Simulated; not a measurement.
# CdNa4P2, a composed functional: a self-consistent calculation at fixed positions

Program: an electronic-structure code (development build), plane waves with its own PAW datasets. The cell is strained, with displaced atoms. It was generated, and needn't be a real material.

## Input

Lengths are in Å, energies in eV and positions fractional. Keys for the starting density, mixing and convergence are left out.

```yaml
crystal:
  lattice:
    - [2.759221, 4.867994, 0.038977]
    - [-2.762647, 4.869972, 0.029407]
    - [-2.746354, 1.68649, 8.952862]
  atoms:
    - { symbol: Cd, position: [0.992074, 0.998497, 0.000481] }
    - { symbol: Na, position: [0.390233, 0.222424, 0.173978] }
    - { symbol: Na, position: [0.602753, 0.786401, 0.833325] }
    - { symbol: P, position: [0.089693, 0.821489, 0.262336] }
    - { symbol: P, position: [0.913187, 0.176345, 0.727843] }
    - { symbol: Na, position: [0.206921, 0.591066, 0.624132] }
    - { symbol: Na, position: [0.792913, 0.432202, 0.375172] }
kpoints:
  mp_grid: { grid: [4, 4, 2], shift: [0.0, 0.0, 0.0] }
magnetization:
  spin_polarized: false
scf:
  occupations: { method: fermi_dirac }
  lower_state_search: "off"
hamiltonian:
  pseudopotentials: { kind: paw }
  xc: { exchange: r2scan, correlation: pbesol }
basis:
  ecutwfc: 500
```

## Result

- Free energy: -15764.4306 eV per cell, -2252.0615 eV per atom (its zero depends on the PAW datasets)
- Energy extrapolated to zero smearing: -15764.4298 eV per cell
- Valence electrons: 66
- k-points at the start of the run: 20
- Spin: not polarised

Electrons near each atom are the smooth valence density's integral over a sphere (radii in Å: Cd 1.40, Na 1.40, P 1.39). The spheres may overlap, only waves up to 11 Å⁻¹ are summed, and the values aren't ionic charges.

| Atom | Electrons |
|---|---|
| Cd 1 | 18.87 |
| Na 2 | 8.14 |
| Na 3 | 8.13 |
| P 4 | 4.36 |
| P 5 | 4.29 |
| Na 6 | 8.12 |
| Na 7 | 8.12 |

Long-wave Fourier components of the smooth valence density, as its integral over the cell times exp(-iG·r), in electrons:

| h k l | d, Å | Re | Im |
|---|---|---|---|
| 0 0 1 | 8.946 | 14.0 | -0.28 |
| 1 1 0 | 4.779 | 14.7 | 0.81 |
| 1 0 0 | 4.735 | 14.9 | 0.52 |
| 0 1 1 | 4.733 | 15.5 | 0.62 |
| 1 1 1 | 4.597 | 9.84 | 1.83 |
| 0 1 0 | 4.518 | 9.30 | 1.06 |
| 1 0 -1 | 4.507 | 8.80 | 0.88 |
| 0 0 2 | 4.473 | 1.43 | -0.16 |
| 1 0 1 | 3.923 | 5.75 | 0.67 |
| 1 1 -1 | 3.914 | 6.01 | 0.28 |
| 0 1 2 | 3.914 | 5.32 | 0.32 |
| 1 1 2 | 3.631 | 37.5 | -1.14 |
| 0 1 -1 | 3.573 | 37.2 | -0.79 |
| 1 0 -2 | 3.561 | 37.1 | 2.02 |

This state isn't known to be the ground state.
